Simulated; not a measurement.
# HgO, r2SCAN: a self-consistent calculation at fixed positions

Program: an electronic-structure code (development build), plane waves with its own PAW datasets. The cell is a known structure type with other elements put in, at an estimated volume. It was generated, and needn't be a real material.

## Input

Lengths are in Å, energies in eV and positions fractional. Keys for the starting density, mixing and convergence are left out.

```yaml
crystal:
  lattice:
    - [0.0, 2.360357, 2.360357]
    - [2.360357, 0.0, 2.360357]
    - [2.360357, 2.360357, 0.0]
  atoms:
    - { symbol: Hg, position: [0.0, 0.0, 0.0] }
    - { symbol: O, position: [0.5, 0.5, 0.5] }
kpoints:
  mp_grid: { grid: [7, 7, 7], shift: [0.0, 0.0, 0.0] }
magnetization:
  spin_polarized: false
scf:
  occupations: { method: fermi_dirac }
  lower_state_search: "off"
hamiltonian:
  pseudopotentials: { kind: paw }
  xc: r2scan
basis:
  ecutwfc: 500
```

## Result

- Free energy: -14394.1946 eV per cell, -7197.0973 eV per atom (its zero depends on the PAW datasets)
- Energy extrapolated to zero smearing: -14394.1865 eV per cell
- Valence electrons: 26
- k-points at the start of the run: 20
- Spin: not polarised

Electrons near each atom are the smooth valence density's integral over a sphere (radii in Å: Hg 1.40, O 0.95). The spheres may overlap, only waves up to 11 Å⁻¹ are summed, and the values aren't ionic charges.

| Atom | Electrons |
|---|---|
| Hg 1 | 18.55 |
| O 2 | 5.59 |

Long-wave Fourier components of the smooth valence density, as the integral over the cell of the density times exp(-iG·r), in electrons:

| h k l | d, Å | Re | Im |
|---|---|---|---|
| 0 0 1 | 2.725 | 7.34 | 0.00 |
| 0 1 0 | 2.725 | 7.34 | 0.00 |
| 1 0 0 | 2.725 | 7.34 | 0.00 |
| 1 1 1 | 2.725 | 7.34 | 0.00 |
| 0 1 1 | 2.360 | 13.6 | 0.00 |
| 1 0 1 | 2.360 | 13.6 | 0.00 |
| 1 1 0 | 2.360 | 13.6 | 0.00 |
| 0 1 -1 | 1.669 | 7.82 | 0.00 |
| 1 0 -1 | 1.669 | 7.82 | 0.00 |
| 1 1 2 | 1.669 | 7.82 | 0.00 |
| 1 2 1 | 1.669 | 7.82 | 0.00 |
| 1 -1 0 | 1.669 | 7.82 | 0.00 |
| 2 1 1 | 1.669 | 7.82 | 0.00 |
| 0 1 2 | 1.423 | 2.21 | 0.00 |

This state isn't known to be the ground state.
